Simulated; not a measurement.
# Sn2S4N3C4, a composed functional: a self-consistent calculation at fixed positions

Program: an electronic-structure code (development build), plane waves with its own PAW datasets. The cell is a crystal's, with a point defect. It was generated, and needn't be a real material.

## Input

Lengths are in Å, energies in eV and positions fractional. Keys for the starting density, mixing and convergence are left out.

```yaml
crystal:
  lattice:
    - [4.992757, -0.020887, -0.00418]
    - [-0.350594, 5.782135, 0.008227]
    - [-1.327419, -1.930159, 10.092057]
  atoms:
    - { symbol: Sn, position: [0.673595, 0.182787, 0.240107] }
    - { symbol: Sn, position: [0.311804, 0.815977, 0.75371] }
    - { symbol: S, position: [0.229143, 0.861912, 0.09275] }
    - { symbol: S, position: [0.766702, 0.135148, 0.906336] }
    - { symbol: S, position: [0.121429, 0.277721, 0.622676] }
    - { symbol: S, position: [0.88243, 0.715764, 0.373047] }
    - { symbol: "N", position: [0.36727, 0.409372, 0.154074] }
    - { symbol: "N", position: [0.633376, 0.589651, 0.84879] }
    - { symbol: "N", position: [0.587381, 0.783058, 0.597053] }
    - { symbol: C, position: [0.319004, 0.605234, 0.12921] }
    - { symbol: C, position: [0.680016, 0.404801, 0.872423] }
    - { symbol: C, position: [0.302396, 0.249478, 0.502503] }
    - { symbol: C, position: [0.697332, 0.74777, 0.50289] }
kpoints:
  mp_grid: { grid: [4, 3, 2], shift: [0.0, 0.5, 0.5] }
magnetization:
  spin_polarized: false
scf:
  occupations: { method: fermi_dirac }
  lower_state_search: "off"
hamiltonian:
  pseudopotentials: { kind: paw }
  xc: { exchange: r2scan, correlation: pbe }
basis:
  ecutwfc: 500
```

## Result

- Free energy: -17854.1479 eV per cell, -1373.3960 eV per atom (its zero depends on the PAW datasets)
- Energy extrapolated to zero smearing: -17854.0623 eV per cell
- Valence electrons: 83
- k-points at the start of the run: 12
- Spin: not polarised

Electrons near each atom are the smooth valence density's integral over a sphere (radii in Å: Sn 1.40, S 1.32, N 1.02, C 1.06). The spheres may overlap, only waves up to 11 Å⁻¹ are summed, and the values aren't ionic charges.

| Atom | Electrons |
|---|---|
| Sn 1 | 11.86 |
| Sn 2 | 11.94 |
| S 3 | 5.57 |
| S 4 | 5.47 |
| S 5 | 5.60 |
| S 6 | 5.48 |
| N 7 | 5.20 |
| N 8 | 5.34 |
| N 9 | 5.37 |
| C 10 | 4.52 |
| C 11 | 4.70 |
| C 12 | 3.57 |
| C 13 | 4.70 |

Long-wave Fourier components of the smooth valence density, as its integral over the cell times exp(-iG·r), in electrons:

| h k l | d, Å | Re | Im |
|---|---|---|---|
| 0 0 1 | 10.094 | 1.69 | 2.76 |
| 0 1 0 | 5.679 | 1.70 | 4.54 |
| 0 1 -1 | 5.399 | 12.1 | -4.25 |
| 0 0 2 | 5.047 | -13.7 | -4.89 |
| 1 0 0 | 4.932 | -16.0 | 1.69 |
| 1 0 -1 | 4.703 | -12.3 | 0.18 |
| 0 1 1 | 4.595 | -15.6 | -2.85 |
| 1 0 1 | 4.202 | 4.02 | -2.45 |
| 0 1 -2 | 4.181 | -2.69 | 2.34 |
| 1 -1 0 | 3.900 | -7.12 | 2.55 |
| 1 0 -2 | 3.808 | 25.3 | -2.62 |
| 1 -1 1 | 3.658 | -13.4 | -2.05 |
| 1 1 -1 | 3.625 | -4.09 | 3.38 |
| 1 -1 -1 | 3.619 | -5.94 | -3.81 |

This state isn't known to be the ground state.
